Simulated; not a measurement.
# Eu9, PBE: a self-consistent calculation at fixed positions

Program: an electronic-structure code (development build), plane waves with its own PAW datasets. The system is an isolated atom, molecule or cluster in a periodic box.

## Input

Lengths are in Å, energies in eV and positions fractional. Keys for the starting density, mixing and convergence are left out.

```yaml
crystal:
  lattice:
    - [17.995646, 0.0, 0.0]
    - [0.0, 15.242963, 0.0]
    - [0.0, 0.0, 16.505646]
  atoms:
    - { symbol: Eu, position: [0.501895883, 0.407884368, 0.565854691] }
    - { symbol: Eu, position: [0.334094772, 0.459699061, 0.477665114] }
    - { symbol: Eu, position: [0.468271238, 0.288548703, 0.744137847] }
    - { symbol: Eu, position: [0.602041584, 0.275396687, 0.433888597] }
    - { symbol: Eu, position: [0.600245121, 0.593994346, 0.613541011] }
    - { symbol: Eu, position: [0.766729045, 0.537699241, 0.702764059] }
    - { symbol: Eu, position: [0.233270955, 0.276447351, 0.433389001] }
    - { symbol: Eu, position: [0.497952569, 0.724603313, 0.745671188] }
    - { symbol: Eu, position: [0.636627482, 0.392091426, 0.254328812] }
kpoints:
  mp_grid: { grid: [1, 1, 1], shift: [0.0, 0.0, 0.0] }
magnetization:
  spin_polarized: false
scf:
  occupations: { method: fermi_dirac, width: 0.0842 }
  lower_state_search: "off"
hamiltonian:
  pseudopotentials: { kind: paw }
  xc: pbe
basis:
  ecutwfc: 420
```

## Result

- Free energy: -78816.8318 eV per cell, -8757.4258 eV per atom (its zero depends on the PAW datasets)
- Energy extrapolated to zero smearing: -78813.2334 eV per cell
- Valence electrons: 153
- k-points at the start of the run: 1
- Spin: not polarised

Electrons near each atom are the smooth valence density's integral over a sphere (radii in Å: Eu 1.40). The spheres may overlap, only waves up to 11 Å⁻¹ are summed, and the values aren't ionic charges.

| Atom | Electrons |
|---|---|
| Eu 1 | 14.76 |
| Eu 2 | 14.74 |
| Eu 3 | 14.69 |
| Eu 4 | 14.72 |
| Eu 5 | 14.76 |
| Eu 6 | 14.70 |
| Eu 7 | 14.71 |
| Eu 8 | 14.70 |
| Eu 9 | 14.69 |

Long-wave Fourier components of the smooth valence density, as its integral over the cell times exp(-iG·r), in electrons:

| h k l | d, Å | Re | Im |
|---|---|---|---|
| 1 0 0 | 17.996 | -92.2 | 14.7 |
| 0 0 1 | 16.506 | -80.8 | 34.2 |
| 0 1 0 | 15.243 | -84.4 | -42.8 |
| 1 0 1 | 12.164 | 33.5 | -21.9 |
| 1 0 -1 | 12.164 | 54.9 | 36.7 |
| 1 1 0 | 11.631 | 33.2 | 3.48 |
| 1 -1 0 | 11.631 | 61.1 | -39.0 |
| 0 1 1 | 11.198 | 18.3 | 14.9 |
| 0 1 -1 | 11.198 | 77.5 | 52.5 |
| 1 1 1 | 9.508 | 8.69 | -25.2 |
| 1 1 -1 | 9.508 | -40.0 | -11.4 |
| 1 -1 1 | 9.508 | -43.8 | 33.1 |
| 1 -1 -1 | 9.508 | -42.6 | -9.76 |
| 2 0 0 | 8.998 | 14.6 | -25.6 |

This state isn't known to be the ground state.
